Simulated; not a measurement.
# SrHg2O6, PBE with spin-orbit coupling: a self-consistent calculation at fixed positions

Program: an electronic-structure code (development build), plane waves with its own PAW datasets. The cell is a known structure type with other elements put in, at an estimated volume. It was generated, and needn't be a real material.

## Input

Lengths are in Å, energies in eV and positions fractional. Keys for the starting density, mixing and convergence are left out.

```yaml
crystal:
  lattice:
    - [2.713151, 4.699316, 0.0]
    - [-2.713151, 4.699316, 0.0]
    - [0.0, 0.0, 5.229841]
  atoms:
    - { symbol: Sr, position: [0.0, 0.0, 0.0] }
    - { symbol: Hg, position: [0.33333, 0.33334, 0.5] }
    - { symbol: Hg, position: [0.66667, 0.66666, 0.5] }
    - { symbol: O, position: [0.6278, 0.3722, 0.2764] }
    - { symbol: O, position: [0.0, 0.6278, 0.2764] }
    - { symbol: O, position: [0.3722, 0.0, 0.2764] }
    - { symbol: O, position: [0.0, 0.3722, 0.7236] }
    - { symbol: O, position: [0.3722, 0.6278, 0.7236] }
    - { symbol: O, position: [0.6278, 0.0, 0.7236] }
kpoints:
  mp_grid: { grid: [4, 4, 4], shift: [0.0, 0.0, 0.5] }
magnetization:
  noncollinear: true
  spin_orbit: true
scf:
  occupations: { method: fermi_dirac, width: 0.0178 }
hamiltonian:
  pseudopotentials: { kind: paw_fr }
  xc: pbe
basis:
  ecutwfc: 420
```

## Result

- Free energy: -34644.9883 eV per cell, -3849.4431 eV per atom (its zero depends on the PAW datasets)
- Energy extrapolated to zero smearing: -34644.9841 eV per cell
- Valence electrons: 86
- k-points at the start of the run: 10
- Spin: spinor wavefunctions, with every site's spin moment under 0.01 μB

Electrons near each atom are the smooth valence density's integral over a sphere (radii in Å: Sr 1.40, Hg 1.40, O 0.95). The spheres may overlap, only waves up to 11 Å⁻¹ are summed, and the values aren't ionic charges.

| Atom | Electrons |
|---|---|
| Sr 1 | 8.08 |
| Hg 2 | 19.04 |
| Hg 3 | 19.04 |
| O 4 | 5.55 |
| O 5 | 5.55 |
| O 6 | 5.55 |
| O 7 | 5.55 |
| O 8 | 5.55 |
| O 9 | 5.55 |

Long-wave Fourier components of the smooth valence density, as its integral over the cell times exp(-iG·r), in electrons:

| h k l | d, Å | Re | Im |
|---|---|---|---|
| 0 0 1 | 5.230 | -31.3 | 0.00 |
| 0 1 0 | 4.699 | -13.2 | 0.00 |
| 1 0 0 | 4.699 | -13.2 | 0.00 |
| 1 1 0 | 4.699 | -13.2 | 0.00 |
| 0 1 1 | 3.495 | 19.7 | 0.00 |
| 0 1 -1 | 3.495 | 19.7 | 0.00 |
| 1 0 1 | 3.495 | 19.7 | 0.00 |
| 1 0 -1 | 3.495 | 19.7 | 0.00 |
| 1 1 1 | 3.495 | 19.7 | 0.00 |
| 1 1 -1 | 3.495 | 19.7 | 0.00 |
| 1 2 0 | 2.713 | 14.9 | 0.00 |
| 1 -1 0 | 2.713 | 14.9 | 0.00 |
| 2 1 0 | 2.713 | 14.9 | 0.00 |
| 0 0 2 | 2.615 | 3.07 | 0.00 |

A later search on this cell and these settings reached a state 9.6 meV per atom lower, so the state above isn't the ground state.
